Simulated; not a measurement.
# MgN2Al2, PBE: a self-consistent calculation at fixed positions

Program: an electronic-structure code (development build), plane waves with its own PAW datasets. The cell is a known structure type with other elements put in, then strained and with its atoms displaced. It was generated, and needn't be a real material.

## Input

Lengths are in Å, energies in eV and positions fractional. Keys for the starting density, mixing and convergence are left out.

```yaml
crystal:
  lattice:
    - [1.59085, 2.819334, 0.018055]
    - [-1.607439, 2.828912, 0.023528]
    - [-0.009423, 0.041334, 5.508299]
  atoms:
    - { symbol: Mg, position: [0.997864, 0.042949, 0.99308] }
    - { symbol: "N", position: [0.310883, 0.327107, 0.25159] }
    - { symbol: "N", position: [0.647926, 0.654377, 0.726705] }
    - { symbol: Al, position: [0.349872, 0.316591, 0.607358] }
    - { symbol: Al, position: [0.639372, 0.672752, 0.363873] }
kpoints:
  mp_grid: { grid: [6, 6, 3], shift: [0.5, 0.5, 0.5] }
magnetization:
  spin_polarized: false
scf:
  occupations: { method: fermi_dirac }
  lower_state_search: "off"
hamiltonian:
  pseudopotentials: { kind: paw }
  xc: pbe
basis:
  ecutwfc: 420
```

## Result

- Free energy: -3766.1719 eV per cell, -753.2344 eV per atom (its zero depends on the PAW datasets)
- Energy extrapolated to zero smearing: -3766.1555 eV per cell
- Valence electrons: 26
- k-points at the start of the run: 54
- Spin: not polarised

Electrons near each atom are the smooth valence density's integral over a sphere (radii in Å: Mg 1.40, N 1.02, Al 1.40). The spheres may overlap, only waves up to 11 Å⁻¹ are summed, and the values aren't ionic charges.

| Atom | Electrons |
|---|---|
| Mg 1 | 9.30 |
| N 2 | 5.09 |
| N 3 | 5.06 |
| Al 4 | 3.53 |
| Al 5 | 3.56 |

Long-wave Fourier components of the smooth valence density, as its integral over the cell times exp(-iG·r), in electrons:

| h k l | d, Å | Re | Im |
|---|---|---|---|
| 0 0 1 | 5.508 | 5.27 | 0.08 |
| 1 1 0 | 2.824 | 3.21 | -2.39 |
| 0 1 0 | 2.790 | 3.01 | -2.04 |
| 1 0 0 | 2.776 | 3.30 | -0.31 |
| 0 0 2 | 2.754 | 0.75 | -0.23 |
| 1 1 1 | 2.528 | 11.4 | -0.08 |
| 0 1 1 | 2.499 | 1.80 | -2.05 |
| 1 1 -1 | 2.498 | 1.57 | -2.57 |
| 1 0 1 | 2.483 | 1.95 | -0.58 |
| 0 1 -1 | 2.479 | 11.1 | -2.04 |
| 1 0 -1 | 2.475 | 11.6 | 0.12 |
| 1 1 2 | 1.986 | 6.89 | -0.52 |
| 0 1 2 | 1.970 | 8.49 | -0.45 |
| 1 0 2 | 1.959 | 8.34 | 1.32 |

This state isn't known to be the ground state.
